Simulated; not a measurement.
# Ti, PBE: a self-consistent calculation at fixed positions

Program: an electronic-structure code (development build), plane waves with its own PAW datasets. The cell is a known structure type with other elements put in, then strained and with its atoms displaced. It was generated, and needn't be a real material.

## Input

Lengths are in Å, energies in eV and positions fractional. Keys for the starting density, mixing and convergence are left out.

```yaml
crystal:
  lattice:
    - [-1.530125, 1.599781, 1.535522]
    - [1.597142, -1.549136, 1.551894]
    - [1.478692, 1.497702, -1.484877]
  atoms:
    - { symbol: Ti, position: [0.931276, 0.918563, 0.876624] }
kpoints:
  mp_grid: { grid: [8, 8, 8], shift: [0.0, 0.5, 0.5] }
magnetization:
  spin_polarized: true
scf:
  occupations: { method: cold, width: 0.1925 }
hamiltonian:
  pseudopotentials: { kind: paw }
  xc: pbe
basis:
  ecutwfc: 420
```

## Result

- Free energy: -2499.3960 eV per cell, -2499.3960 eV per atom (its zero depends on the PAW datasets)
- Energy extrapolated to zero smearing: -2499.3960 eV per cell
- Valence electrons: 12
- k-points at the start of the run: 256
- Spin: collinear, with every site's spin moment under 0.01 μB

Electrons near each atom are the smooth valence density's integral over a sphere (radii in Å: Ti 1.40). The spheres may overlap, only waves up to 11 Å⁻¹ are summed, and the values aren't ionic charges.

| Atom | Electrons |
|---|---|
| Ti 1 | 11.30 |

Long-wave Fourier components of the smooth valence density, as its integral over the cell times exp(-iG·r), in electrons:

| h k l | d, Å | Re | Im |
|---|---|---|---|
| 0 1 0 | 2.226 | 4.78 | 2.69 |
| 1 0 0 | 2.223 | 4.97 | 2.29 |
| 1 -1 0 | 2.219 | 5.45 | -0.44 |
| 0 1 -1 | 2.148 | 5.08 | -1.37 |
| 0 0 1 | 2.144 | 3.75 | 3.67 |
| 1 0 -1 | 2.130 | 4.90 | -1.75 |
| 1 -1 1 | 1.547 | 2.49 | 2.08 |
| 1 1 -1 | 1.542 | 3.18 | 0.54 |
| 1 -1 -1 | 1.536 | 2.10 | -2.42 |
| 1 1 0 | 1.285 | 1.20 | 1.66 |
| 1 -2 0 | 1.283 | 1.69 | -1.14 |
| 2 -1 0 | 1.281 | 1.90 | 0.70 |
| 1 -2 1 | 1.271 | 1.94 | 0.36 |
| 0 2 -1 | 1.271 | 1.91 | 0.48 |

This state isn't known to be the ground state.
